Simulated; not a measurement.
# Ba2F2Zn2Sb2, PBE: a self-consistent calculation at fixed positions

Program: an electronic-structure code (development build), plane waves with its own PAW datasets. The cell is strained, with displaced atoms. It was generated, and needn't be a real material.

## Input

Lengths are in Å, energies in eV and positions fractional. Keys for the starting density, mixing and convergence are left out.

```yaml
crystal:
  lattice:
    - [4.442332, 0.046693, -0.00488]
    - [0.046693, 4.500215, -0.000615]
    - [-0.010751, -0.001354, 9.818363]
  atoms:
    - { symbol: Ba, position: [0.757303, 0.74922, 0.351363] }
    - { symbol: Ba, position: [0.331648, 0.279839, 0.664567] }
    - { symbol: F, position: [0.242915, 0.779298, 0.492919] }
    - { symbol: F, position: [0.762956, 0.26081, 0.498556] }
    - { symbol: Zn, position: [0.256833, 0.761532, 0.000876] }
    - { symbol: Zn, position: [0.745605, 0.274239, 0.006219] }
    - { symbol: Sb, position: [0.228857, 0.225288, 0.161963] }
    - { symbol: Sb, position: [0.776196, 0.790511, 0.850194] }
kpoints:
  mp_grid: { grid: [4, 4, 2], shift: [0.0, 0.5, 0.0] }
magnetization:
  spin_polarized: false
scf:
  occupations: { method: fermi_dirac }
  lower_state_search: "off"
hamiltonian:
  pseudopotentials: { kind: paw }
  xc: pbe
basis:
  ecutwfc: 420
```

## Result

- Free energy: -33131.3948 eV per cell, -4141.4243 eV per atom (its zero depends on the PAW datasets)
- Energy extrapolated to zero smearing: -33131.3890 eV per cell
- Valence electrons: 88
- k-points at the start of the run: 16
- Spin: not polarised

Electrons near each atom are the smooth valence density's integral over a sphere (radii in Å: Ba 1.40, F 0.96, Zn 1.40, Sb 1.40). The spheres may overlap, only waves up to 11 Å⁻¹ are summed, and the values aren't ionic charges.

| Atom | Electrons |
|---|---|
| Ba 1 | 7.36 |
| Ba 2 | 7.34 |
| F 3 | 6.69 |
| F 4 | 6.70 |
| Zn 5 | 11.27 |
| Zn 6 | 11.25 |
| Sb 7 | 13.25 |
| Sb 8 | 13.28 |

Long-wave Fourier components of the smooth valence density, as its integral over the cell times exp(-iG·r), in electrons:

| h k l | d, Å | Re | Im |
|---|---|---|---|
| 0 0 1 | 9.818 | 15.3 | -1.02 |
| 0 0 2 | 4.909 | 19.4 | 1.00 |
| 0 1 0 | 4.500 | 3.56 | -0.12 |
| 1 0 0 | 4.442 | 0.96 | 0.68 |
| 0 1 -1 | 4.091 | 10.9 | 0.27 |
| 0 1 1 | 4.090 | -7.80 | 0.22 |
| 1 0 -1 | 4.050 | 11.4 | 2.09 |
| 1 0 1 | 4.043 | -8.35 | -2.32 |
| 0 1 -2 | 3.317 | 24.7 | 0.29 |
| 0 1 2 | 3.317 | -26.8 | 3.90 |
| 1 0 -2 | 3.297 | 23.4 | -0.50 |
| 1 0 2 | 3.290 | -23.4 | 4.11 |
| 0 0 3 | 3.273 | -4.80 | -1.16 |
| 1 1 0 | 3.195 | 4.31 | 0.04 |

This state isn't known to be the ground state.
